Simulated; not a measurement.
# O7Be4Sn, r2SCAN: a self-consistent calculation at fixed positions

Program: an electronic-structure code (development build), plane waves with its own PAW datasets. The cell is a known structure type with other elements put in, at an estimated volume. It was generated, and needn't be a real material.

## Input

Lengths are in Å, energies in eV and positions fractional. Keys for the starting density, mixing and convergence are left out.

```yaml
crystal:
  lattice:
    - [0.0, 3.685492, 3.685492]
    - [3.685492, 0.0, 3.685492]
    - [3.685492, 3.685492, 0.0]
  atoms:
    - { symbol: O, position: [0.75, 0.75, 0.75] }
    - { symbol: O, position: [0.7468, 0.2532, 0.2532] }
    - { symbol: O, position: [0.7468, 0.2532, 0.7468] }
    - { symbol: O, position: [0.2532, 0.7468, 0.7468] }
    - { symbol: O, position: [0.2532, 0.7468, 0.2532] }
    - { symbol: O, position: [0.7468, 0.7468, 0.2532] }
    - { symbol: O, position: [0.2532, 0.2532, 0.7468] }
    - { symbol: Be, position: [0.627, 0.627, 0.627] }
    - { symbol: Be, position: [0.119, 0.627, 0.627] }
    - { symbol: Be, position: [0.627, 0.627, 0.119] }
    - { symbol: Be, position: [0.627, 0.119, 0.627] }
    - { symbol: Sn, position: [0.0, 0.0, 0.0] }
kpoints:
  mp_grid: { grid: [4, 4, 4], shift: [0.0, 0.0, 0.0] }
magnetization:
  spin_polarized: false
scf:
  occupations: { method: fermi_dirac }
  lower_state_search: "off"
hamiltonian:
  pseudopotentials: { kind: paw }
  xc: r2scan
total_charge: 1
basis:
  ecutwfc: 500
```

## Result

- Free energy: -10403.4018 eV per cell, -866.9501 eV per atom (its zero depends on the PAW datasets)
- Energy extrapolated to zero smearing: -10403.2668 eV per cell
- Valence electrons: 63
- k-points at the start of the run: 8
- Spin: not polarised

Electrons near each atom are the smooth valence density's integral over a sphere (radii in Å: O 0.95, Be 1.31, Sn 1.40). The spheres may overlap, only waves up to 11 Å⁻¹ are summed, and the values aren't ionic charges.

| Atom | Electrons |
|---|---|
| O 1 | 6.04 |
| O 2 | 5.83 |
| O 3 | 5.83 |
| O 4 | 5.83 |
| O 5 | 5.83 |
| O 6 | 5.83 |
| O 7 | 5.83 |
| Be 8 | 5.20 |
| Be 9 | 5.20 |
| Be 10 | 5.20 |
| Be 11 | 5.20 |
| Sn 12 | 14.25 |

Long-wave Fourier components of the smooth valence density, as its integral over the cell times exp(-iG·r), in electrons:

| h k l | d, Å | Re | Im |
|---|---|---|---|
| 0 0 1 | 4.256 | 8.17 | 6.70 |
| 0 1 0 | 4.256 | 8.17 | 6.70 |
| 1 0 0 | 4.256 | 8.17 | 6.70 |
| 1 1 1 | 4.256 | 8.17 | -6.70 |
| 0 1 1 | 3.686 | 14.1 | 0.00 |
| 1 0 1 | 3.686 | 14.1 | 0.00 |
| 1 1 0 | 3.686 | 14.1 | 0.00 |
| 0 1 -1 | 2.606 | 3.24 | 0.00 |
| 1 0 -1 | 2.606 | 3.24 | 0.00 |
| 1 1 2 | 2.606 | 3.24 | 0.00 |
| 1 2 1 | 2.606 | 3.24 | 0.00 |
| 1 -1 0 | 2.606 | 3.24 | 0.00 |
| 2 1 1 | 2.606 | 3.24 | 0.00 |
| 0 1 2 | 2.222 | 6.57 | -3.24 |

This state isn't known to be the ground state.
